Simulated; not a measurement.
# Sb2Cd2Br2S4, PBE: a self-consistent calculation at fixed positions

Program: an electronic-structure code (development build), plane waves with its own PAW datasets. The cell is strained, with displaced atoms. It was generated, and needn't be a real material.

## Input

Lengths are in Å, energies in eV and positions fractional. Keys for the starting density, mixing and convergence are left out.

```yaml
crystal:
  lattice:
    - [-0.00059, 3.905081, 0.045534]
    - [6.395829, -1.953512, 0.102349]
    - [-0.001793, -0.111913, -9.709943]
  atoms:
    - { symbol: Sb, position: [0.294663, 0.577559, 0.312513] }
    - { symbol: Sb, position: [0.745995, 0.431646, 0.683404] }
    - { symbol: Cd, position: [0.016577, 0.004039, 0.005136] }
    - { symbol: Cd, position: [0.025938, 0.00966, 0.505899] }
    - { symbol: Br, position: [0.37906, 0.733436, 0.929073] }
    - { symbol: Br, position: [0.63221, 0.254936, 0.085043] }
    - { symbol: S, position: [0.372425, 0.70297, 0.552442] }
    - { symbol: S, position: [0.665417, 0.296241, 0.450535] }
    - { symbol: S, position: [0.922969, 0.840273, 0.260823] }
    - { symbol: S, position: [0.097009, 0.173581, 0.741362] }
kpoints:
  mp_grid: { grid: [5, 3, 2], shift: [0.5, 0.5, 0.0] }
magnetization:
  spin_polarized: false
scf:
  occupations: { method: cold, width: 0.0952 }
  lower_state_search: "off"
hamiltonian:
  pseudopotentials: { kind: paw }
  xc: pbe
basis:
  ecutwfc: 420
```

## Result

- Free energy: -38657.3319 eV per cell, -3865.7332 eV per atom (its zero depends on the PAW datasets)
- Energy extrapolated to zero smearing: -38657.3319 eV per cell
- Valence electrons: 108
- k-points at the start of the run: 16
- Spin: not polarised

Electrons near each atom are the smooth valence density's integral over a sphere (radii in Å: Sb 1.40, Cd 1.40, Br 1.40, S 1.32). The spheres may overlap, only waves up to 11 Å⁻¹ are summed, and the values aren't ionic charges.

| Atom | Electrons |
|---|---|
| Sb 1 | 12.93 |
| Sb 2 | 12.98 |
| Cd 3 | 18.69 |
| Cd 4 | 18.70 |
| Br 5 | 6.09 |
| Br 6 | 6.12 |
| S 7 | 5.33 |
| S 8 | 5.36 |
| S 9 | 5.31 |
| S 10 | 5.33 |

Long-wave Fourier components of the smooth valence density, as the integral over the cell of the density times exp(-iG·r), in electrons:

| h k l | d, Å | Re | Im |
|---|---|---|---|
| 0 0 1 | 9.706 | -10.9 | -0.44 |
| 0 1 0 | 6.396 | 14.1 | -1.13 |
| 0 1 -1 | 5.389 | 0.14 | 1.33 |
| 0 1 1 | 5.293 | 20.3 | 0.06 |
| 0 0 2 | 4.853 | 21.3 | -3.25 |
| 0 1 -2 | 3.903 | 48.4 | 0.53 |
| 0 1 2 | 3.830 | 27.7 | -2.88 |
| 1 -1 0 | 3.735 | 20.9 | -1.38 |
| 1 0 0 | 3.734 | 23.2 | -3.31 |
| 1 0 -1 | 3.518 | 10.3 | -1.97 |
| 1 -1 -1 | 3.505 | -8.48 | 1.35 |
| 1 -1 1 | 3.467 | 11.1 | -0.63 |
| 1 0 1 | 3.453 | -10.1 | 2.08 |
| 0 0 3 | 3.235 | 15.7 | 0.83 |

This state isn't known to be the ground state.
